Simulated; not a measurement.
# Ru4La2, PBE: a self-consistent calculation at fixed positions

Program: an electronic-structure code (development build), plane waves with its own PAW datasets. The cell is strained, with displaced atoms. It was generated, and needn't be a real material.

## Input

Lengths are in Å, energies in eV and positions fractional. Keys for the starting density, mixing and convergence are left out.

```yaml
crystal:
  lattice:
    - [-0.006758, 3.960879, 3.969436]
    - [3.949358, -0.00053, 3.963209]
    - [3.959554, 3.964847, -0.010726]
  atoms:
    - { symbol: Ru, position: [0.609293, 0.675698, 0.598744], spin: 2, spin_axis: [0.53407, 0.80241, 0.26629] }
    - { symbol: Ru, position: [0.121502, 0.628472, 0.642729], spin: 2, spin_axis: [-0.81533, -0.40858, 0.41023] }
    - { symbol: Ru, position: [0.622728, 0.62961, 0.101636], spin: 2, spin_axis: [0.53407, 0.80241, 0.26629] }
    - { symbol: Ru, position: [0.605163, 0.17869, 0.633775], spin: 2, spin_axis: [-0.81533, -0.40858, 0.41023] }
    - { symbol: La, position: [0.010824, 0.977709, 0.053436] }
    - { symbol: La, position: [0.245626, 0.208416, 0.276555] }
kpoints:
  mp_grid: { grid: [4, 4, 4], shift: [0.5, 0.5, 0.5] }
magnetization:
  noncollinear: true
  spin_orbit: false
scf:
  occupations: { method: fermi_dirac }
hamiltonian:
  pseudopotentials: { kind: paw }
  xc: pbe
basis:
  ecutwfc: 420
```

## Result

- Free energy: -36014.9008 eV per cell, -6002.4835 eV per atom (its zero depends on the PAW datasets)
- Energy extrapolated to zero smearing: -36014.7527 eV per cell
- Valence electrons: 86
- k-points at the start of the run: 32
- Spin: spinor wavefunctions, with every site's spin moment under 0.01 μB

Electrons near each atom are the smooth valence density's integral over a sphere (radii in Å: Ru 1.40, La 1.40). The spheres may overlap, only waves up to 11 Å⁻¹ are summed, and the values aren't ionic charges.

| Atom | Electrons |
|---|---|
| Ru 1 | 15.05 |
| Ru 2 | 15.05 |
| Ru 3 | 15.01 |
| Ru 4 | 15.02 |
| La 5 | 8.33 |
| La 6 | 8.34 |

Long-wave Fourier components of the smooth valence density, as its integral over the cell times exp(-iG·r), in electrons:

| h k l | d, Å | Re | Im |
|---|---|---|---|
| 0 0 1 | 4.587 | -11.3 | 10.2 |
| 1 0 0 | 4.581 | -12.8 | 8.64 |
| 0 1 0 | 4.571 | -9.18 | 12.7 |
| 1 1 1 | 4.571 | -13.5 | -10.8 |
| 1 1 0 | 3.972 | -0.03 | -1.28 |
| 1 0 1 | 3.963 | 2.65 | -1.28 |
| 0 1 1 | 3.958 | -0.34 | -2.48 |
| 1 0 -1 | 2.809 | 6.74 | 2.66 |
| 0 1 -1 | 2.807 | 5.66 | 3.87 |
| 2 1 1 | 2.804 | 6.54 | -0.18 |
| 1 1 2 | 2.802 | 6.01 | -10.5 |
| 1 -1 0 | 2.799 | 6.89 | -1.97 |
| 1 2 1 | 2.797 | 8.73 | 9.06 |
| 1 1 -1 | 2.397 | 15.1 | -11.3 |

This state isn't known to be the ground state.
